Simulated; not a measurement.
# V2F4, a composed functional: a self-consistent calculation at fixed positions

Program: an electronic-structure code (development build), plane waves with its own PAW datasets. The cell is a known structure type with other elements put in, at an estimated volume. It was generated, and needn't be a real material.

## Input

Lengths are in Å, energies in eV and positions fractional. Keys for the starting density, mixing and convergence are left out.

```yaml
crystal:
  lattice:
    - [4.846621, 0.0, 0.0]
    - [0.0, 4.846621, 0.0]
    - [0.0, 0.0, 3.214194]
  atoms:
    - { symbol: V, position: [0.0, 0.0, 0.0], spin: 2.0 }
    - { symbol: V, position: [0.5, 0.5, 0.5], spin: -2.0 }
    - { symbol: F, position: [0.30356, 0.30356, 0.0] }
    - { symbol: F, position: [0.19644, 0.80356, 0.5] }
    - { symbol: F, position: [0.69644, 0.69644, 0.0] }
    - { symbol: F, position: [0.80356, 0.19644, 0.5] }
kpoints:
  mp_grid: { grid: [4, 4, 6], shift: [0, 0, 0] }
magnetization:
  spin_polarized: true
scf:
  occupations: { method: fermi_dirac }
hamiltonian:
  pseudopotentials: { kind: paw }
  xc:
    exchange: pbe
    correlation: pbe
    exx: [{ coeff: 0.395, omega: 0.883 }, { coeff: 0.133 }]
basis:
  ecutwfc: 420
```

## Result

- Free energy: -9061.6158 eV per cell, -1510.2693 eV per atom (its zero depends on the PAW datasets)
- Energy extrapolated to zero smearing: -9061.6158 eV per cell
- Valence electrons: 54
- k-points at the start of the run: 28
- Spin: collinear
- Total spin moment of the cell: about 0.0 μB

Electrons near each atom are the smooth valence density's integral over a sphere (radii in Å: V 1.40, F 0.96). The spheres may overlap, only waves up to 11 Å⁻¹ are summed, and the values aren't ionic charges. The spin moments are the program's own, from other spheres that don't overlap.

| Atom | Electrons | Spin moment, μB |
|---|---|---|
| V 1 | 12.18 | 2.30 |
| V 2 | 12.18 | -2.30 |
| F 3 | 6.80 | -0.01 |
| F 4 | 6.80 | 0.01 |
| F 5 | 6.80 | -0.01 |
| F 6 | 6.80 | 0.01 |

Long-wave Fourier components of the smooth valence density, as its integral over the cell times exp(-iG·r), in electrons:

| h k l | d, Å | Re | Im |
|---|---|---|---|
| 1 1 0 | 3.427 | 20.6 | 0.00 |
| 1 -1 0 | 3.427 | 20.6 | 0.00 |
| 0 1 1 | 2.679 | 8.67 | 0.00 |
| 0 1 -1 | 2.679 | 8.67 | 0.00 |
| 1 0 1 | 2.679 | 8.67 | 0.00 |
| 1 0 -1 | 2.679 | 8.67 | 0.00 |
| 0 2 0 | 2.423 | -0.71 | 0.00 |
| 2 0 0 | 2.423 | -0.71 | 0.00 |
| 1 1 1 | 2.344 | -16.7 | 0.00 |
| 1 1 -1 | 2.344 | -16.7 | 0.00 |
| 1 -1 1 | 2.344 | 16.7 | 0.00 |
| 1 -1 -1 | 2.344 | 16.7 | 0.00 |
| 1 2 0 | 2.167 | 10.3 | 0.00 |
| 1 -2 0 | 2.167 | -10.3 | 0.00 |

This state isn't known to be the ground state.
